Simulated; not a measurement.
# ZnGa, a composed functional: a self-consistent calculation at fixed positions

Program: an electronic-structure code (development build), plane waves with its own PAW datasets. The cell is disordered. It was generated, and needn't be a real material.

## Input

Lengths are in Å, energies in eV and positions fractional. Keys for the starting density, mixing and convergence are left out.

```yaml
crystal:
  lattice:
    - [4.024179, -0.362633, -0.427298]
    - [0.005144, 2.638833, 0.236112]
    - [0.11875, -1.089565, 3.477116]
  atoms:
    - { symbol: Zn, position: [0.40665, 0.799001, 0.877197] }
    - { symbol: Ga, position: [0.943802, 0.098498, 0.371178] }
kpoints:
  mp_grid: { grid: [5, 7, 5], shift: [0.5, 0.0, 0.0] }
magnetization:
  spin_polarized: false
scf:
  occupations: { method: fermi_dirac }
  lower_state_search: "off"
hamiltonian:
  pseudopotentials: { kind: paw }
  xc: { exchange: r2scan, correlation: pbe }
basis:
  ecutwfc: 500
```

## Result

- Free energy: -7114.2531 eV per cell, -3557.1266 eV per atom (its zero depends on the PAW datasets)
- Energy extrapolated to zero smearing: -7114.2412 eV per cell
- Valence electrons: 25
- k-points at the start of the run: 88
- Spin: not polarised

Electrons near each atom are the smooth valence density's integral over a sphere (radii in Å: Zn 1.40, Ga 1.40). The spheres may overlap, only waves up to 11 Å⁻¹ are summed, and the values aren't ionic charges.

| Atom | Electrons |
|---|---|
| Zn 1 | 11.10 |
| Ga 2 | 11.85 |

Long-wave Fourier components of the smooth valence density, as its integral over the cell times exp(-iG·r), in electrons:

| h k l | d, Å | Re | Im |
|---|---|---|---|
| 1 0 0 | 4.036 | 1.71 | -1.75 |
| 0 0 1 | 3.555 | -0.21 | -0.76 |
| 1 0 -1 | 2.756 | -15.7 | 5.28 |
| 1 0 1 | 2.587 | -4.90 | -15.1 |
| 0 1 0 | 2.574 | 9.03 | 2.53 |
| 0 1 -1 | 2.341 | 5.25 | 11.1 |
| 1 -1 0 | 2.284 | -1.22 | 10.7 |
| 1 -1 1 | 2.076 | -5.04 | -7.56 |
| 1 1 0 | 2.071 | 8.61 | -8.13 |
| 2 0 0 | 2.018 | 7.80 | 10.5 |
| 1 1 -1 | 1.977 | -6.26 | 0.46 |
| 0 1 1 | 1.898 | -9.22 | 4.19 |
| 2 0 -1 | 1.805 | -0.99 | 2.97 |
| 1 -1 -1 | 1.798 | -7.01 | 4.78 |

This state isn't known to be the ground state.
